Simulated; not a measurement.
# Cs2La2Zn2Te6, PBE: a self-consistent calculation at fixed positions

Program: an electronic-structure code (development build), plane waves with its own PAW datasets. The cell is strained, with displaced atoms. It was generated, and needn't be a real material.

## Input

Lengths are in Å, energies in eV and positions fractional. Keys for the starting density, mixing and convergence are left out.

```yaml
crystal:
  lattice:
    - [4.404972, -0.028506, -0.006822]
    - [2.254706, -7.97874, 0.014081]
    - [0.018174, 0.025438, -11.802143]
  atoms:
    - { symbol: Cs, position: [0.742622, 0.521533, 0.742189] }
    - { symbol: Cs, position: [0.261926, 0.495697, 0.246253] }
    - { symbol: La, position: [0.014025, 0.01313, 0.990412] }
    - { symbol: La, position: [0.002455, 0.0058, 0.500764] }
    - { symbol: Zn, position: [0.440189, 0.081607, 0.746732] }
    - { symbol: Zn, position: [0.550344, 0.925049, 0.248389] }
    - { symbol: Te, position: [0.365195, 0.254388, 0.927008] }
    - { symbol: Te, position: [0.605585, 0.741698, 0.428104] }
    - { symbol: Te, position: [0.641391, 0.742869, 0.073817] }
    - { symbol: Te, position: [0.370239, 0.247284, 0.579709] }
    - { symbol: Te, position: [0.053126, 0.884441, 0.742859] }
    - { symbol: Te, position: [0.954489, 0.116728, 0.246924] }
kpoints:
  mp_grid: { grid: [4, 3, 2], shift: [0.0, 0.5, 0.5] }
magnetization:
  spin_polarized: false
scf:
  occupations: { method: fermi_dirac }
  lower_state_search: "off"
hamiltonian:
  pseudopotentials: { kind: paw }
  xc: pbe
basis:
  ecutwfc: 420
```

## Result

- Free energy: -72371.9746 eV per cell, -6030.9979 eV per atom (its zero depends on the PAW datasets)
- Energy extrapolated to zero smearing: -72371.9744 eV per cell
- Valence electrons: 160
- k-points at the start of the run: 12
- Spin: not polarised

Electrons near each atom are the smooth valence density's integral over a sphere (radii in Å: Cs 1.40, La 1.40, Zn 1.40, Te 1.40). The spheres may overlap, only waves up to 11 Å⁻¹ are summed, and the values aren't ionic charges.

| Atom | Electrons |
|---|---|
| Cs 1 | 6.70 |
| Cs 2 | 6.71 |
| La 3 | 8.25 |
| La 4 | 8.27 |
| Zn 5 | 11.50 |
| Zn 6 | 11.37 |
| Te 7 | 14.30 |
| Te 8 | 14.26 |
| Te 9 | 14.25 |
| Te 10 | 14.34 |
| Te 11 | 14.30 |
| Te 12 | 14.28 |

Long-wave Fourier components of the smooth valence density, as the integral over the cell of the density times exp(-iG·r), in electrons:

| h k l | d, Å | Re | Im |
|---|---|---|---|
| 0 0 1 | 11.802 | -0.52 | 1.20 |
| 0 1 0 | 7.964 | 43.7 | -0.75 |
| 0 1 -1 | 6.615 | -16.8 | -2.25 |
| 0 1 1 | 6.588 | 15.3 | -0.19 |
| 0 0 2 | 5.901 | -13.0 | -3.35 |
| 0 1 -2 | 4.751 | -12.7 | 0.73 |
| 0 1 2 | 4.731 | -12.7 | -0.73 |
| 1 1 0 | 4.260 | -18.8 | -3.76 |
| 1 0 0 | 4.231 | -16.9 | -2.78 |
| 1 1 1 | 4.009 | -19.9 | 0.09 |
| 1 1 -1 | 4.004 | 15.7 | 2.33 |
| 1 0 1 | 3.988 | 21.0 | 1.40 |
| 0 2 0 | 3.982 | -12.4 | -4.86 |
| 1 0 -1 | 3.978 | -17.9 | 0.26 |

This state isn't known to be the ground state.
